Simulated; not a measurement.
# H4Ti2Sc2, PBE: a self-consistent calculation at fixed positions

Program: an electronic-structure code (development build), plane waves with its own PAW datasets. The cell is a known structure type with other elements put in, then strained and with its atoms displaced. It was generated, and needn't be a real material.

## Input

Lengths are in Å, energies in eV and positions fractional. Keys for the starting density, mixing and convergence are left out.

```yaml
crystal:
  lattice:
    - [5.088319, 0.002954, 0.112874]
    - [-0.620135, 4.855338, -0.056402]
    - [0.067969, -0.025896, 2.957506]
  atoms:
    - { symbol: H, position: [0.004259, 0.011761, 0.005203] }
    - { symbol: Ti, position: [0.280883, 0.235919, 0.495308] }
    - { symbol: Ti, position: [0.724711, 0.760506, 0.482655] }
    - { symbol: H, position: [0.49645, 0.994723, 0.998073] }
    - { symbol: H, position: [0.001727, 0.499444, 0.49926] }
    - { symbol: H, position: [0.502998, 0.502766, 0.006406] }
    - { symbol: Sc, position: [0.19922, 0.73147, 0.991845] }
    - { symbol: Sc, position: [0.803979, 0.262524, 0.005341] }
kpoints:
  mp_grid: { grid: [4, 4, 6], shift: [0.5, 0.0, 0.5] }
magnetization:
  spin_polarized: false
scf:
  occupations: { method: fermi_dirac }
  lower_state_search: "off"
hamiltonian:
  pseudopotentials: { kind: paw }
  xc: pbe
basis:
  ecutwfc: 420
```

## Result

- Free energy: -9334.8651 eV per cell, -1166.8581 eV per atom (its zero depends on the PAW datasets)
- Energy extrapolated to zero smearing: -9334.7584 eV per cell
- Valence electrons: 50
- k-points at the start of the run: 48
- Spin: not polarised

Electrons near each atom are the smooth valence density's integral over a sphere (radii in Å: H 0.66, Ti 1.40, Sc 1.40). The spheres may overlap, only waves up to 11 Å⁻¹ are summed, and the values aren't ionic charges.

| Atom | Electrons |
|---|---|
| H 1 | 0.76 |
| Ti 2 | 11.07 |
| Ti 3 | 11.07 |
| H 4 | 0.71 |
| H 5 | 0.74 |
| H 6 | 0.69 |
| Sc 7 | 10.20 |
| Sc 8 | 10.23 |

Long-wave Fourier components of the smooth valence density, as its integral over the cell times exp(-iG·r), in electrons:

| h k l | d, Å | Re | Im |
|---|---|---|---|
| 1 0 0 | 5.044 | 2.29 | -0.03 |
| 0 1 0 | 4.855 | -0.16 | -0.04 |
| 1 -1 0 | 3.740 | 1.82 | 0.01 |
| 1 1 0 | 3.297 | -3.06 | 0.07 |
| 0 0 1 | 2.955 | -0.36 | -0.94 |
| 1 0 1 | 2.598 | 5.75 | 0.13 |
| 0 1 -1 | 2.544 | -0.92 | 0.05 |
| 2 0 0 | 2.522 | -18.1 | 0.55 |
| 0 1 1 | 2.505 | -0.84 | -0.08 |
| 1 0 -1 | 2.504 | 3.71 | -0.22 |
| 0 2 0 | 2.428 | -19.9 | -0.72 |
| 1 -1 1 | 2.371 | -19.9 | -0.28 |
| 2 -1 0 | 2.363 | -10.0 | 0.48 |
| 1 -2 0 | 2.303 | 2.32 | -0.01 |

This state isn't known to be the ground state.
